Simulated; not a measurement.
# O6Cr, r2SCAN: a self-consistent calculation at fixed positions

Program: an electronic-structure code (development build), plane waves with its own PAW datasets. The system is an isolated atom, molecule or cluster in a periodic box.

## Input

Lengths are in Å, energies in eV and positions fractional. Keys for the starting density, mixing and convergence are left out.

```yaml
crystal:
  lattice:
    - [12.337087, 0.0, 0.0]
    - [0.0, 12.337087, 0.0]
    - [0.0, 0.0, 12.337087]
  atoms:
    - { symbol: O, position: [0.5, 0.5, 0.652112639] }
    - { symbol: Cr, position: [0.5, 0.5, 0.5] }
    - { symbol: O, position: [0.5, 0.5, 0.347887361] }
    - { symbol: O, position: [0.409878342, 0.3795179, 0.5] }
    - { symbol: O, position: [0.6204821, 0.409878342, 0.5] }
    - { symbol: O, position: [0.590121658, 0.6204821, 0.5] }
    - { symbol: O, position: [0.3795179, 0.590121658, 0.5] }
kpoints:
  mp_grid: { grid: [1, 1, 1], shift: [0.0, 0.0, 0.0] }
magnetization:
  spin_polarized: false
scf:
  occupations: { method: fermi_dirac, width: 0.0559 }
  lower_state_search: "off"
hamiltonian:
  pseudopotentials: { kind: paw }
  xc: r2scan
basis:
  ecutwfc: 500
```

## Result

- Free energy: -6771.3893 eV per cell, -967.3413 eV per atom (its zero depends on the PAW datasets)
- Energy extrapolated to zero smearing: -6771.3675 eV per cell
- Valence electrons: 50
- k-points at the start of the run: 1
- Spin: not polarised

Electrons near each atom are the smooth valence density's integral over a sphere (radii in Å: O 0.95, Cr 1.40). The spheres may overlap, only waves up to 11 Å⁻¹ are summed, and the values aren't ionic charges.

| Atom | Electrons |
|---|---|
| O 1 | 5.27 |
| Cr 2 | 15.10 |
| O 3 | 5.27 |
| O 4 | 5.28 |
| O 5 | 5.28 |
| O 6 | 5.28 |
| O 7 | 5.28 |

Long-wave Fourier components of the smooth valence density, as its integral over the cell times exp(-iG·r), in electrons:

| h k l | d, Å | Re | Im |
|---|---|---|---|
| 0 0 1 | 12.337 | -43.8 | 0.00 |
| 0 1 0 | 12.337 | -43.7 | 0.00 |
| 1 0 0 | 12.337 | -43.7 | 0.00 |
| 0 1 1 | 8.724 | 37.7 | 0.00 |
| 0 1 -1 | 8.724 | 37.7 | 0.00 |
| 1 0 1 | 8.724 | 37.7 | 0.00 |
| 1 0 -1 | 8.724 | 37.7 | 0.00 |
| 1 1 0 | 8.724 | 38.7 | 0.00 |
| 1 -1 0 | 8.724 | 38.7 | 0.00 |
| 1 1 1 | 7.123 | -32.9 | 0.00 |
| 1 1 -1 | 7.123 | -32.9 | 0.00 |
| 1 -1 1 | 7.123 | -32.9 | 0.00 |
| 1 -1 -1 | 7.123 | -32.9 | 0.00 |
| 0 0 2 | 6.168 | 30.7 | 0.00 |

This state isn't known to be the ground state.
